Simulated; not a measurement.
# B2YIr3, a composed functional: a self-consistent calculation at fixed positions

Program: an electronic-structure code (development build), plane waves with its own PAW datasets. The cell is strained, with displaced atoms. It was generated, and needn't be a real material.

## Input

Lengths are in Å, energies in eV and positions fractional. Keys for the starting density, mixing and convergence are left out.

```yaml
crystal:
  lattice:
    - [2.650129, 4.687855, -0.024432]
    - [2.680178, -4.705223, 0.014752]
    - [0.025688, 0.012855, -3.062604]
  atoms:
    - { symbol: B, position: [0.309281, 0.62298, 0.079089] }
    - { symbol: B, position: [0.649734, 0.282867, 0.05151] }
    - { symbol: "Y", position: [0.0364, 0.040152, 0.901354] }
    - { symbol: Ir, position: [0.495748, 0.028809, 0.508475] }
    - { symbol: Ir, position: [0.960846, 0.484071, 0.48076] }
    - { symbol: Ir, position: [0.475458, 0.497192, 0.514883] }
kpoints:
  mp_grid: { grid: [2, 2, 4], shift: [0, 0, 0] }
magnetization:
  spin_polarized: false
scf:
  occupations: { method: fermi_dirac }
hamiltonian:
  pseudopotentials: { kind: paw }
  xc:
    exchange: pbe
    correlation: pbe
    exx: { coeff: 0.408, omega: 0.319 }
basis:
  ecutwfc: 420
```

## Result

The hybrid ran on the mesh above. Its free energy and density were then corrected to a 4×4×6 mesh, by adding the change that a PBE run showed between the two meshes.

- Free energy: -39982.0770 eV per cell, -6663.6795 eV per atom (its zero depends on the PAW datasets)
- Valence electrons: 68
- k-points at the start of the run: 12
- Spin: not polarised

Electrons near each atom are the smooth valence density's integral over a sphere (radii in Å: B 1.15, Y 1.40, Ir 1.40). The spheres may overlap, only waves up to 11 Å⁻¹ are summed, and the values aren't ionic charges.

| Atom | Electrons |
|---|---|
| B 1 | 3.41 |
| B 2 | 3.93 |
| Y 3 | 9.07 |
| Ir 4 | 16.84 |
| Ir 5 | 16.68 |
| Ir 6 | 16.62 |

Long-wave Fourier components of the smooth valence density, as its integral over the cell times exp(-iG·r), in electrons:

| h k l | d, Å | Re | Im |
|---|---|---|---|
| 1 -1 0 | 4.696 | -7.74 | -2.35 |
| 0 1 0 | 4.649 | -8.09 | -6.61 |
| 1 0 0 | 4.623 | -8.24 | -1.18 |
| 0 0 1 | 3.062 | -23.5 | 2.16 |
| 1 -2 0 | 2.707 | -1.99 | -4.01 |
| 2 -1 0 | 2.692 | -1.53 | -5.03 |
| 1 1 0 | 2.665 | -2.54 | -1.22 |
| 1 -1 1 | 2.575 | 10.6 | 6.35 |
| 1 0 1 | 2.568 | 11.8 | -0.67 |
| 0 1 1 | 2.563 | 11.5 | 4.92 |
| 1 -1 -1 | 2.555 | 10.6 | -2.38 |
| 0 1 -1 | 2.552 | 10.2 | -2.29 |
| 1 0 -1 | 2.538 | 10.1 | -1.93 |
| 2 -2 0 | 2.348 | 23.9 | 7.68 |

This state isn't known to be the ground state.
